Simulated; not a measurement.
# Cd12Y4, a composed functional: a self-consistent calculation at fixed positions

Program: an electronic-structure code (development build), plane waves with its own PAW datasets. The cell is a slab in vacuum. It was generated, and needn't be a real material.

## Input

Lengths are in Å, energies in eV and positions fractional. Keys for the starting density, mixing and convergence are left out.

```yaml
crystal:
  lattice:
    - [5.183295, 0.0, 0.0]
    - [-2.675893, -4.508419, 0.0]
    - [0.0, 0.0, 27.689274]
  atoms:
    - { symbol: Cd, position: [0.399206, 0.504691, 0.130327] }
    - { symbol: Cd, position: [0.066813, 0.889603, 0.284824] }
    - { symbol: Cd, position: [0.737149, 0.217503, 0.438652] }
    - { symbol: Cd, position: [0.336763, 0.548462, 0.585663] }
    - { symbol: Cd, position: [0.076785, 0.874272, 0.052016] }
    - { symbol: Cd, position: [0.76045, 0.221482, 0.202648] }
    - { symbol: Cd, position: [0.380013, 0.527972, 0.353874] }
    - { symbol: Cd, position: [0.025547, 0.879736, 0.508718] }
    - { symbol: "Y", position: [0.797553, 0.222329, 0.101931] }
    - { symbol: "Y", position: [0.408705, 0.549875, 0.242214] }
    - { symbol: "Y", position: [0.062149, 0.883157, 0.39446] }
    - { symbol: "Y", position: [0.661122, 0.163102, 0.549953] }
    - { symbol: Cd, position: [0.445792, 0.562196, 0.02225] }
    - { symbol: Cd, position: [0.070698, 0.877489, 0.167957] }
    - { symbol: Cd, position: [0.698223, 0.159611, 0.318908] }
    - { symbol: Cd, position: [0.379536, 0.528855, 0.476308] }
kpoints:
  mp_grid: { grid: [4, 4, 1], shift: [0.0, 0.5, 0.0] }
magnetization:
  spin_polarized: false
scf:
  occupations: { method: fermi_dirac }
  lower_state_search: "off"
hamiltonian:
  pseudopotentials: { kind: paw }
  xc: { exchange: r2scan, correlation: pbesol }
basis:
  ecutwfc: 500
```

## Result

- Free energy: -114789.3444 eV per cell, -7174.3340 eV per atom (its zero depends on the PAW datasets)
- Energy extrapolated to zero smearing: -114789.2179 eV per cell
- Valence electrons: 284
- k-points at the start of the run: 8
- Spin: not polarised

Electrons near each atom are the smooth valence density's integral over a sphere (radii in Å: Cd 1.40, Y 1.40). The spheres may overlap, only waves up to 11 Å⁻¹ are summed, and the values aren't ionic charges.

| Atom | Electrons |
|---|---|
| Cd 1 | 18.85 |
| Cd 2 | 18.79 |
| Cd 3 | 18.76 |
| Cd 4 | 18.73 |
| Cd 5 | 18.70 |
| Cd 6 | 18.85 |
| Cd 7 | 18.78 |
| Cd 8 | 18.77 |
| Y 9 | 8.85 |
| Y 10 | 8.79 |
| Y 11 | 8.78 |
| Y 12 | 8.79 |
| Cd 13 | 18.61 |
| Cd 14 | 18.70 |
| Cd 15 | 18.69 |
| Cd 16 | 18.68 |

Long-wave Fourier components of the smooth valence density, as the integral over the cell of the density times exp(-iG·r), in electrons:

| h k l | d, Å | Re | Im |
|---|---|---|---|
| 0 0 1 | 27.689 | -41.7 | -133 |
| 0 0 2 | 13.845 | 36.3 | -29.5 |
| 0 0 3 | 9.230 | -22.5 | -14.3 |
| 0 0 4 | 6.922 | 13.0 | -31.6 |
| 0 0 5 | 5.538 | -5.08 | 4.39 |
| 0 0 6 | 4.615 | 28.3 | -4.36 |
| 1 -1 0 | 4.530 | 22.3 | 17.0 |
| 0 1 0 | 4.508 | -13.0 | 10.1 |
| 1 -1 1 | 4.470 | 7.22 | -17.9 |
| 1 -1 -1 | 4.470 | 21.4 | -16.8 |
| 1 0 0 | 4.457 | -6.94 | -21.0 |
| 0 1 1 | 4.450 | -4.63 | 0.66 |
| 0 1 -1 | 4.450 | 8.45 | 25.3 |
| 1 0 1 | 4.401 | 13.6 | -12.5 |

This state isn't known to be the ground state.
